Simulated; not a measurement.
# O, PBE: a self-consistent calculation at fixed positions

Program: an electronic-structure code (development build), plane waves with its own PAW datasets. The system is an isolated atom, molecule or cluster in a periodic box.

## Input

Lengths are in Å, energies in eV and positions fractional. Keys for the starting density, mixing and convergence are left out.

```yaml
crystal:
  lattice:
    - [9.513201, 0.0, 0.0]
    - [0.0, 11.356851, 0.0]
    - [0.0, 0.0, 8.385298]
  atoms:
    - { symbol: O, position: [0.368322, 0.056926, 0.492934] }
kpoints:
  mp_grid: { grid: [1, 1, 1], shift: [0.0, 0.0, 0.0] }
magnetization:
  spin_polarized: false
scf:
  occupations: { method: fermi_dirac, width: 0.0724 }
  lower_state_search: "off"
hamiltonian:
  pseudopotentials: { kind: paw }
  xc: pbe
basis:
  ecutwfc: 420
```

## Result

- Free energy: -560.2338 eV per cell, -560.2338 eV per atom (its zero depends on the PAW datasets)
- Energy extrapolated to zero smearing: -560.0956 eV per cell
- Valence electrons: 6
- k-points at the start of the run: 1
- Spin: not polarised

Electrons near each atom are the smooth valence density's integral over a sphere (radii in Å: O 0.95). The spheres may overlap, only waves up to 11 Å⁻¹ are summed, and the values aren't ionic charges.

| Atom | Electrons |
|---|---|
| O 1 | 5.00 |

Long-wave Fourier components of the smooth valence density, as its integral over the cell times exp(-iG·r), in electrons:

| h k l | d, Å | Re | Im |
|---|---|---|---|
| 0 1 0 | 11.357 | 5.47 | -2.04 |
| 1 0 0 | 9.513 | -3.90 | -4.25 |
| 0 0 1 | 8.385 | -5.70 | -0.25 |
| 1 1 0 | 7.293 | -5.01 | -2.54 |
| 1 -1 0 | 7.293 | -2.11 | -5.20 |
| 0 1 1 | 6.746 | -5.28 | 1.71 |
| 0 1 -1 | 6.746 | -5.11 | 2.17 |
| 1 0 1 | 6.290 | 3.53 | 4.20 |
| 1 0 -1 | 6.290 | 3.89 | 3.87 |
| 0 2 0 | 5.678 | 4.06 | -3.53 |
| 1 1 1 | 5.503 | 4.66 | 2.63 |
| 1 1 -1 | 5.503 | 4.87 | 2.21 |
| 1 -1 1 | 5.503 | 1.79 | 5.04 |
| 1 -1 -1 | 5.503 | 2.23 | 4.86 |

This state isn't known to be the ground state.
